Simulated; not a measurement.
# MgRh6Ge4, PBE with spin-orbit coupling: a self-consistent calculation at fixed positions

Program: an electronic-structure code (development build), plane waves with its own PAW datasets. The cell is a known structure type with other elements put in, at an estimated volume. It was generated, and needn't be a real material.

## Input

Lengths are in Å, energies in eV and positions fractional. Keys for the starting density, mixing and convergence are left out.

```yaml
crystal:
  lattice:
    - [3.584164, 6.207954, 0.0]
    - [-3.584164, 6.207954, 0.0]
    - [0.0, 0.0, 3.560996]
  atoms:
    - { symbol: Mg, position: [0.0, 0.0, 0.0] }
    - { symbol: Rh, position: [0.5346, 0.9308, 0.0] }
    - { symbol: Rh, position: [0.9308, 0.5346, 0.0] }
    - { symbol: Rh, position: [0.5346, 0.5346, 0.0] }
    - { symbol: Rh, position: [0.1939, 0.6122, 0.5] }
    - { symbol: Rh, position: [0.6122, 0.1939, 0.5] }
    - { symbol: Rh, position: [0.1939, 0.1939, 0.5] }
    - { symbol: Ge, position: [0.3333, 0.3334, 0.0] }
    - { symbol: Ge, position: [0.8133, 0.3734, 0.5] }
    - { symbol: Ge, position: [0.3734, 0.8133, 0.5] }
    - { symbol: Ge, position: [0.8133, 0.8133, 0.5] }
kpoints:
  mp_grid: { grid: [3, 3, 5], shift: [0.0, 0.0, 0.5] }
magnetization:
  noncollinear: true
  spin_orbit: true
scf:
  occupations: { method: fermi_dirac }
hamiltonian:
  pseudopotentials: { kind: paw_fr }
  xc: pbe
basis:
  ecutwfc: 420
```

## Result

- Free energy: -57537.7382 eV per cell, -5230.7035 eV per atom (its zero depends on the PAW datasets)
- Energy extrapolated to zero smearing: -57537.6313 eV per cell
- Valence electrons: 168
- k-points at the start of the run: 12
- Spin: spinor wavefunctions, with every site's spin moment under 0.01 μB

Electrons near each atom are the smooth valence density's integral over a sphere (radii in Å: Mg 1.40, Rh 1.40, Ge 1.40). The spheres may overlap, only waves up to 11 Å⁻¹ are summed, and the values aren't ionic charges.

| Atom | Electrons |
|---|---|
| Mg 1 | 8.89 |
| Rh 2 | 16.58 |
| Rh 3 | 16.59 |
| Rh 4 | 16.59 |
| Rh 5 | 16.59 |
| Rh 6 | 16.59 |
| Rh 7 | 16.59 |
| Ge 8 | 13.68 |
| Ge 9 | 13.56 |
| Ge 10 | 13.56 |
| Ge 11 | 13.56 |

Long-wave Fourier components of the smooth valence density, as its integral over the cell times exp(-iG·r), in electrons:

| h k l | d, Å | Re | Im |
|---|---|---|---|
| 0 1 0 | 6.208 | -13.3 | -2.35 |
| 1 0 0 | 6.208 | -13.3 | -2.36 |
| 1 1 0 | 6.208 | -13.3 | 2.36 |
| 1 2 0 | 3.584 | -7.18 | -0.01 |
| 1 -1 0 | 3.584 | -7.18 | 0.01 |
| 2 1 0 | 3.584 | -7.18 | 0.00 |
| 0 0 1 | 3.561 | -13.5 | 0.00 |
| 0 2 0 | 3.104 | 0.29 | 6.29 |
| 2 0 0 | 3.104 | 0.28 | 6.29 |
| 2 2 0 | 3.104 | 0.28 | -6.29 |
| 0 1 1 | 3.089 | -9.28 | 3.26 |
| 0 1 -1 | 3.089 | -9.28 | 3.26 |
| 1 0 1 | 3.089 | -9.27 | 3.25 |
| 1 0 -1 | 3.089 | -9.27 | 3.25 |

This state isn't known to be the ground state.
